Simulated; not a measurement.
# Ba4Sb4Zn2, a composed functional: a self-consistent calculation at fixed positions

Program: an electronic-structure code (development build), plane waves with its own PAW datasets. The cell is strained, with displaced atoms. It was generated, and needn't be a real material.

## Input

Lengths are in Å, energies in eV and positions fractional. Keys for the starting density, mixing and convergence are left out.

```yaml
crystal:
  lattice:
    - [0.025815, 0.040629, 6.929791]
    - [7.034245, -3.398756, 3.470114]
    - [7.100388, 3.579466, -3.417692]
  atoms:
    - { symbol: Ba, position: [0.219186, 0.099774, 0.600535] }
    - { symbol: Ba, position: [0.672212, 0.912641, 0.369646] }
    - { symbol: Ba, position: [0.272618, 0.642346, 0.116045] }
    - { symbol: Ba, position: [0.800257, 0.360658, 0.928854] }
    - { symbol: Sb, position: [0.297004, 0.869433, 0.397471] }
    - { symbol: Sb, position: [0.710373, 0.166354, 0.612662] }
    - { symbol: Sb, position: [0.182586, 0.381039, 0.790297] }
    - { symbol: Sb, position: [0.814469, 0.617306, 0.197911] }
    - { symbol: Zn, position: [0.218022, 0.549121, 0.455321] }
    - { symbol: Zn, position: [0.733493, 0.487043, 0.469006] }
kpoints:
  mp_grid: { grid: [4, 3, 3], shift: [0.5, 0.0, 0.5] }
magnetization:
  spin_polarized: false
scf:
  occupations: { method: methfessel_paxton, width: 0.1024 }
  lower_state_search: "off"
hamiltonian:
  pseudopotentials: { kind: paw }
  xc:
    exchange: { pbe: { weight: 1.0, kappa: 0.81, mu: 0.2525 } }
    correlation: pbe
basis:
  ecutwfc: 420
```

## Result

- Free energy: -56650.6948 eV per cell, -5665.0695 eV per atom (its zero depends on the PAW datasets)
- Energy extrapolated to zero smearing: -56650.6948 eV per cell
- Valence electrons: 124
- k-points at the start of the run: 18
- Spin: not polarised

Electrons near each atom are the smooth valence density's integral over a sphere (radii in Å: Ba 1.40, Sb 1.40, Zn 1.40). The spheres may overlap, only waves up to 11 Å⁻¹ are summed, and the values aren't ionic charges.

| Atom | Electrons |
|---|---|
| Ba 1 | 7.45 |
| Ba 2 | 7.47 |
| Ba 3 | 7.44 |
| Ba 4 | 7.37 |
| Sb 5 | 13.30 |
| Sb 6 | 13.21 |
| Sb 7 | 13.19 |
| Sb 8 | 13.33 |
| Zn 9 | 11.30 |
| Zn 10 | 11.46 |

Long-wave Fourier components of the smooth valence density, as its integral over the cell times exp(-iG·r), in electrons:

| h k l | d, Å | Re | Im |
|---|---|---|---|
| 0 1 1 | 7.065 | 29.2 | 3.00 |
| 0 0 1 | 6.350 | -33.1 | -6.99 |
| 1 1 0 | 6.239 | -4.21 | -7.91 |
| 0 1 0 | 6.221 | -22.0 | 0.14 |
| 1 0 -1 | 6.204 | 2.57 | -2.14 |
| 1 0 0 | 4.960 | 3.54 | -0.51 |
| 1 1 -1 | 4.902 | 2.28 | 0.52 |
| 1 1 1 | 4.105 | -18.2 | 2.50 |
| 1 0 -2 | 4.052 | -21.1 | 2.68 |
| 1 -1 -1 | 4.015 | 27.0 | 0.03 |
| 1 2 0 | 4.003 | 15.9 | -4.62 |
| 0 1 2 | 3.958 | -10.1 | -4.63 |
| 1 2 1 | 3.909 | -9.83 | 11.5 |
| 1 -1 -2 | 3.882 | -8.36 | -0.27 |

This state isn't known to be the ground state.
